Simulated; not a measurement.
# Cu2F3I, a composed functional: a self-consistent calculation at fixed positions

Program: an electronic-structure code (development build), plane waves with its own PAW datasets. The cell is a crystal's, with a point defect. It was generated, and needn't be a real material.

## Input

Lengths are in Å, energies in eV and positions fractional. Keys for the starting density, mixing and convergence are left out.

```yaml
crystal:
  lattice:
    - [5.366246, -0.02827, 0.039114]
    - [-0.027962, 5.170347, -0.00934]
    - [-0.422735, -0.004409, 3.721602]
  atoms:
    - { symbol: Cu, position: [0.007311, 0.993494, 0.975738], spin: 1.0 }
    - { symbol: Cu, position: [0.508347, 0.50003, 0.52998], spin: -1.0 }
    - { symbol: F, position: [0.28723, 0.283342, 0.062351] }
    - { symbol: F, position: [0.192475, 0.796254, 0.473613] }
    - { symbol: I, position: [0.713355, 0.691758, 0.941302] }
    - { symbol: F, position: [0.811759, 0.195152, 0.559287] }
kpoints:
  mp_grid: { grid: [4, 4, 5], shift: [0, 0, 0] }
magnetization:
  spin_polarized: true
scf:
  occupations: { method: fermi_dirac, width: 0.0563 }
hamiltonian:
  pseudopotentials: { kind: paw }
  xc:
    exchange: hjs_pbesol
    correlation: pbesol
    exx: { coeff: 0.307, omega: 0.221 }
basis:
  ecutwfc: 420
```

## Result

- Free energy: -23070.1867 eV per cell, -3845.0311 eV per atom (its zero depends on the PAW datasets)
- Energy extrapolated to zero smearing: -23070.1867 eV per cell
- Valence electrons: 76
- k-points at the start of the run: 42
- Spin: collinear
- Total spin moment of the cell: about 0.0 μB

Electrons near each atom are the smooth valence density's integral over a sphere (radii in Å: Cu 1.40, F 0.96, I 1.40). The spheres may overlap, only waves up to 11 Å⁻¹ are summed, and the values aren't ionic charges. The spin moments are the program's own, from other spheres that don't overlap.

| Atom | Electrons | Spin moment, μB |
|---|---|---|
| Cu 1 | 18.33 | 0.71 |
| Cu 2 | 18.56 | -0.58 |
| F 3 | 6.68 | 0.01 |
| F 4 | 6.66 | 0.00 |
| I 5 | 15.63 | -0.04 |
| F 6 | 6.68 | 0.02 |

Long-wave Fourier components of the smooth valence density, as its integral over the cell times exp(-iG·r), in electrons:

| h k l | d, Å | Re | Im |
|---|---|---|---|
| 1 0 0 | 5.336 | 0.07 | 7.36 |
| 0 1 0 | 5.170 | -2.29 | 7.43 |
| 1 -1 0 | 3.734 | 39.5 | -3.52 |
| 0 0 1 | 3.725 | 5.12 | 8.51 |
| 1 1 0 | 3.693 | 27.8 | -4.82 |
| 1 0 -1 | 3.218 | 30.4 | 3.98 |
| 0 1 -1 | 3.027 | 23.5 | 5.07 |
| 0 1 1 | 3.017 | 17.8 | 3.03 |
| 1 0 1 | 2.913 | 12.7 | 2.62 |
| 1 -1 -1 | 2.736 | 22.2 | -7.25 |
| 1 1 -1 | 2.728 | -24.5 | -6.86 |
| 2 0 0 | 2.668 | 6.99 | -4.27 |
| 0 2 0 | 2.585 | 7.69 | -3.24 |
| 1 -1 1 | 2.547 | 19.0 | 3.34 |

This state isn't known to be the ground state.
